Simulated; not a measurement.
# Mg3Dy3Ga3, r2SCAN: a self-consistent calculation at fixed positions

Program: an electronic-structure code (development build), plane waves with its own PAW datasets. The cell is a known structure type with other elements put in, at an estimated volume. It was generated, and needn't be a real material.

## Input

Lengths are in Å, energies in eV and positions fractional. Keys for the starting density, mixing and convergence are left out.

```yaml
crystal:
  lattice:
    - [3.698849, 6.406592, 0.0]
    - [-3.698849, 6.406592, 0.0]
    - [0.0, 0.0, 4.508632]
  atoms:
    - { symbol: Mg, position: [0.2433, 0.7567, 0.5] }
    - { symbol: Mg, position: [0.7567, 0.0, 0.5] }
    - { symbol: Mg, position: [0.0, 0.2433, 0.5] }
    - { symbol: Dy, position: [0.57157, 0.42843, 0.0] }
    - { symbol: Dy, position: [0.42843, 0.0, 0.0] }
    - { symbol: Dy, position: [0.0, 0.57157, 0.0] }
    - { symbol: Ga, position: [0.6667, 0.6666, 0.5] }
    - { symbol: Ga, position: [0.3333, 0.3334, 0.5] }
    - { symbol: Ga, position: [0.0, 0.0, 0.0] }
kpoints:
  mp_grid: { grid: [3, 3, 4], shift: [0.0, 0.0, 0.0] }
magnetization:
  spin_polarized: false
scf:
  occupations: { method: fermi_dirac }
  lower_state_search: standard
hamiltonian:
  pseudopotentials: { kind: paw }
  xc: r2scan
basis:
  ecutwfc: 500
```

## Result

- Free energy: -48995.0064 eV per cell, -5443.8896 eV per atom (its zero depends on the PAW datasets)
- Energy extrapolated to zero smearing: -48994.5205 eV per cell
- Valence electrons: 129
- k-points at the start of the run: 19 (the crystal's symmetry wasn't imposed)
- Spin: not polarised

Electrons near each atom are the smooth valence density's integral over a sphere (radii in Å: Mg 1.40, Dy 1.40, Ga 1.40). The spheres may overlap, only waves up to 11 Å⁻¹ are summed, and the values aren't ionic charges.

| Atom | Electrons |
|---|---|
| Mg 1 | 8.93 |
| Mg 2 | 8.93 |
| Mg 3 | 8.93 |
| Dy 4 | 17.78 |
| Dy 5 | 17.78 |
| Dy 6 | 17.78 |
| Ga 7 | 12.09 |
| Ga 8 | 12.09 |
| Ga 9 | 12.05 |

Long-wave Fourier components of the smooth valence density, as its integral over the cell times exp(-iG·r), in electrons:

| h k l | d, Å | Re | Im |
|---|---|---|---|
| 0 1 0 | 6.407 | -4.37 | 0.00 |
| 1 0 0 | 6.407 | -4.36 | 0.00 |
| 1 1 0 | 6.407 | -4.36 | 0.00 |
| 0 0 1 | 4.509 | 11.5 | -0.01 |
| 1 -1 0 | 3.699 | 6.59 | -8.88 |
| 1 2 0 | 3.699 | 6.59 | -8.88 |
| 2 1 0 | 3.699 | 6.59 | 8.88 |
| 0 1 1 | 3.687 | 0.44 | 0.00 |
| 0 1 -1 | 3.687 | 0.44 | 0.00 |
| 1 0 1 | 3.687 | 0.43 | 0.00 |
| 1 0 -1 | 3.687 | 0.43 | 0.00 |
| 1 1 1 | 3.687 | 0.43 | 0.00 |
| 1 1 -1 | 3.687 | 0.43 | 0.00 |
| 0 2 0 | 3.203 | 22.3 | 0.00 |

This state isn't known to be the ground state.
